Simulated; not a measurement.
# Hg2F4, HSE06: a self-consistent calculation at fixed positions

Program: an electronic-structure code (development build), plane waves with its own PAW datasets. The cell is strained, with displaced atoms. It was generated, and needn't be a real material.

## Input

Lengths are in Å, energies in eV and positions fractional. Keys for the starting density, mixing and convergence are left out.

```yaml
crystal:
  lattice:
    - [-2.757594, -0.001084, 2.762448]
    - [2.764505, -0.012122, 2.769359]
    - [-0.011038, 5.515813, -0.013206]
  atoms:
    - { symbol: Hg, position: [0.022159, 0.961867, 0.983626] }
    - { symbol: Hg, position: [0.479608, 0.507627, 0.534752] }
    - { symbol: F, position: [0.010252, 0.52758, 0.278469] }
    - { symbol: F, position: [0.54929, 0.964172, 0.754821] }
    - { symbol: F, position: [0.991407, 0.520379, 0.751978] }
    - { symbol: F, position: [0.458797, 0.006121, 0.228923] }
kpoints:
  mp_grid: { grid: [3, 3, 2], shift: [0, 0, 0] }
magnetization:
  spin_polarized: false
scf:
  occupations: { method: fermi_dirac }
hamiltonian:
  pseudopotentials: { kind: paw }
  xc: hse06
basis:
  ecutwfc: 420
```

## Result

The hybrid ran on the mesh above. Its free energy and density were then corrected to a 5×5×3 mesh, by adding the change that a PBE run showed between the two meshes.

- Free energy: -30862.6276 eV per cell, -5143.7713 eV per atom (its zero depends on the PAW datasets)
- Valence electrons: 68
- k-points at the start of the run: 10
- Spin: not polarised

Electrons near each atom are the smooth valence density's integral over a sphere (radii in Å: Hg 1.40, F 0.96). The spheres may overlap, only waves up to 11 Å⁻¹ are summed, and the values aren't ionic charges.

| Atom | Electrons |
|---|---|
| Hg 1 | 18.38 |
| Hg 2 | 18.32 |
| F 3 | 6.70 |
| F 4 | 6.75 |
| F 5 | 6.76 |
| F 6 | 6.70 |

Long-wave Fourier components of the smooth valence density, as its integral over the cell times exp(-iG·r), in electrons:

| h k l | d, Å | Re | Im |
|---|---|---|---|
| 0 0 1 | 5.516 | 0.30 | 5.45 |
| 0 1 0 | 3.913 | -0.42 | 7.18 |
| 1 0 0 | 3.903 | 0.47 | -3.72 |
| 0 1 -1 | 3.201 | 29.0 | 4.05 |
| 1 0 -1 | 3.187 | 27.0 | 1.11 |
| 1 0 1 | 3.185 | 20.5 | -1.60 |
| 0 1 1 | 3.182 | 25.5 | 0.57 |
| 1 1 0 | 2.766 | 2.48 | 3.03 |
| 1 -1 0 | 2.761 | 2.32 | -2.66 |
| 0 0 2 | 2.758 | 1.42 | -1.62 |
| 1 1 -1 | 2.477 | 1.16 | -3.14 |
| 1 -1 1 | 2.473 | -3.85 | -2.00 |
| 1 1 1 | 2.468 | -0.80 | 2.88 |
| 1 -1 -1 | 2.465 | 3.18 | -9.25 |

This state isn't known to be the ground state.
